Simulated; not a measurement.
# Bi2O6Al2, r2SCAN: a self-consistent calculation at fixed positions

Program: an electronic-structure code (development build), plane waves with its own PAW datasets. The cell is strained, with displaced atoms. It was generated, and needn't be a real material.

## Input

Lengths are in Å, energies in eV and positions fractional. Keys for the starting density, mixing and convergence are left out.

```yaml
crystal:
  lattice:
    - [2.638832, 4.458276, 0.051321]
    - [-2.583282, 4.426205, 0.054249]
    - [-0.020948, -2.910873, 4.251591]
  atoms:
    - { symbol: Bi, position: [0.965214, 0.985688, 0.985931] }
    - { symbol: Bi, position: [0.512229, 0.492226, 0.499815] }
    - { symbol: O, position: [0.475701, 0.45638, 0.880198] }
    - { symbol: O, position: [0.997528, 0.4981, 0.870722] }
    - { symbol: O, position: [0.468503, 0.885348, 0.797906] }
    - { symbol: O, position: [0.439269, 0.978889, 0.383997] }
    - { symbol: O, position: [0.927357, 0.043715, 0.399582] }
    - { symbol: O, position: [0.023827, 0.37427, 0.269146] }
    - { symbol: Al, position: [0.25153, 0.24484, 0.745484] }
    - { symbol: Al, position: [0.722972, 0.727174, 0.094025] }
kpoints:
  mp_grid: { grid: [4, 4, 4], shift: [0.0, 0.0, 0.0] }
magnetization:
  spin_polarized: false
scf:
  occupations: { method: fermi_dirac }
  lower_state_search: "off"
hamiltonian:
  pseudopotentials: { kind: paw }
  xc: r2scan
basis:
  ecutwfc: 500
```

## Result

- Free energy: -29311.2080 eV per cell, -2931.1208 eV per atom (its zero depends on the PAW datasets)
- Energy extrapolated to zero smearing: -29311.2080 eV per cell
- Valence electrons: 72
- k-points at the start of the run: 36
- Spin: not polarised

Electrons near each atom are the smooth valence density's integral over a sphere (radii in Å: Bi 1.40, O 0.95, Al 1.40). The spheres may overlap, only waves up to 11 Å⁻¹ are summed, and the values aren't ionic charges.

| Atom | Electrons |
|---|---|
| Bi 1 | 13.30 |
| Bi 2 | 13.26 |
| O 3 | 5.98 |
| O 4 | 6.12 |
| O 5 | 6.18 |
| O 6 | 5.77 |
| O 7 | 5.86 |
| O 8 | 5.93 |
| Al 9 | 6.05 |
| Al 10 | 4.23 |

Long-wave Fourier components of the smooth valence density, as the integral over the cell of the density times exp(-iG·r), in electrons:

| h k l | d, Å | Re | Im |
|---|---|---|---|
| 0 0 1 | 4.286 | 1.04 | 1.94 |
| 1 0 0 | 4.284 | -0.45 | 0.87 |
| 0 1 0 | 4.246 | 0.02 | -2.07 |
| 1 1 -1 | 4.167 | -0.37 | 3.91 |
| 1 1 0 | 3.695 | 9.56 | -4.24 |
| 1 0 -1 | 3.682 | 14.2 | 8.82 |
| 0 1 -1 | 3.652 | 10.3 | 7.99 |
| 1 0 1 | 2.634 | 12.2 | -6.40 |
| 0 1 1 | 2.627 | -2.28 | -2.15 |
| 1 -1 0 | 2.611 | 6.74 | 6.67 |
| 2 1 -1 | 2.589 | 4.33 | 0.90 |
| 1 1 -2 | 2.575 | 17.7 | 7.71 |
| 1 2 -1 | 2.562 | 5.15 | 0.36 |
| 1 1 1 | 2.249 | -2.67 | 3.66 |

This state isn't known to be the ground state.
